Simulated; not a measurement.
# Si2DyAu2, r2SCAN: a self-consistent calculation at fixed positions

Program: an electronic-structure code (development build), plane waves with its own PAW datasets. The cell is strained, with displaced atoms. It was generated, and needn't be a real material.

## Input

Lengths are in Å, energies in eV and positions fractional. Keys for the starting density, mixing and convergence are left out.

```yaml
crystal:
  lattice:
    - [-0.058359, 4.255303, -0.078137]
    - [4.237622, -0.058359, -0.04294]
    - [2.141296, 2.192485, -5.148265]
  atoms:
    - { symbol: Si, position: [0.408314, 0.408443, 0.208067] }
    - { symbol: Si, position: [0.590701, 0.613712, 0.800974] }
    - { symbol: Dy, position: [0.01526, 0.002614, 0.999408] }
    - { symbol: Au, position: [0.729246, 0.260369, 0.500852] }
    - { symbol: Au, position: [0.23766, 0.728595, 0.504075] }
kpoints:
  mp_grid: { grid: [5, 5, 4], shift: [0.0, 0.0, 0.0] }
magnetization:
  spin_polarized: true
scf:
  occupations: { method: tetrahedron }
hamiltonian:
  pseudopotentials: { kind: paw }
  xc: r2scan
basis:
  ecutwfc: 500
```

## Result

- Free energy: -38225.8905 eV per cell, -7645.1781 eV per atom (its zero depends on the PAW datasets)
- Valence electrons: 66
- k-points at the start of the run: 51
- Spin: collinear
- Total spin moment of the cell: about 4.8 μB

Electrons near each atom are the smooth valence density's integral over a sphere (radii in Å: Si 1.40, Dy 1.40, Au 1.40). The spheres may overlap, only waves up to 11 Å⁻¹ are summed, and the values aren't ionic charges. The spin moments are the program's own, from other spheres that don't overlap.

| Atom | Electrons | Spin moment, μB |
|---|---|---|
| Si 1 | 3.77 | 0.00 |
| Si 2 | 3.75 | 0.00 |
| Dy 3 | 17.75 | 4.71 |
| Au 4 | 18.04 | 0.00 |
| Au 5 | 18.04 | 0.00 |

Long-wave Fourier components of the smooth valence density, as its integral over the cell times exp(-iG·r), in electrons:

| h k l | d, Å | Re | Im |
|---|---|---|---|
| 0 0 1 | 5.084 | -13.7 | 0.51 |
| 1 0 1 | 3.976 | 12.8 | -1.22 |
| 0 1 1 | 3.940 | 14.2 | 0.17 |
| 0 1 0 | 3.881 | 8.84 | -0.12 |
| 1 0 0 | 3.872 | 10.7 | -1.51 |
| 1 -1 0 | 3.044 | -8.67 | -2.48 |
| 1 1 1 | 2.960 | -8.60 | -4.43 |
| 1 0 2 | 2.700 | 11.1 | -1.12 |
| 0 1 2 | 2.674 | 10.2 | -0.15 |
| 1 -1 1 | 2.625 | 32.0 | 0.26 |
| 0 1 -1 | 2.620 | 13.9 | -0.12 |
| 1 1 2 | 2.604 | 31.8 | 0.98 |
| 1 0 -1 | 2.604 | 11.7 | -1.07 |
| 1 -1 -1 | 2.598 | 31.8 | 0.83 |

This state isn't known to be the ground state. An open f shell has many self-consistent states, and a run often ends in a higher one.
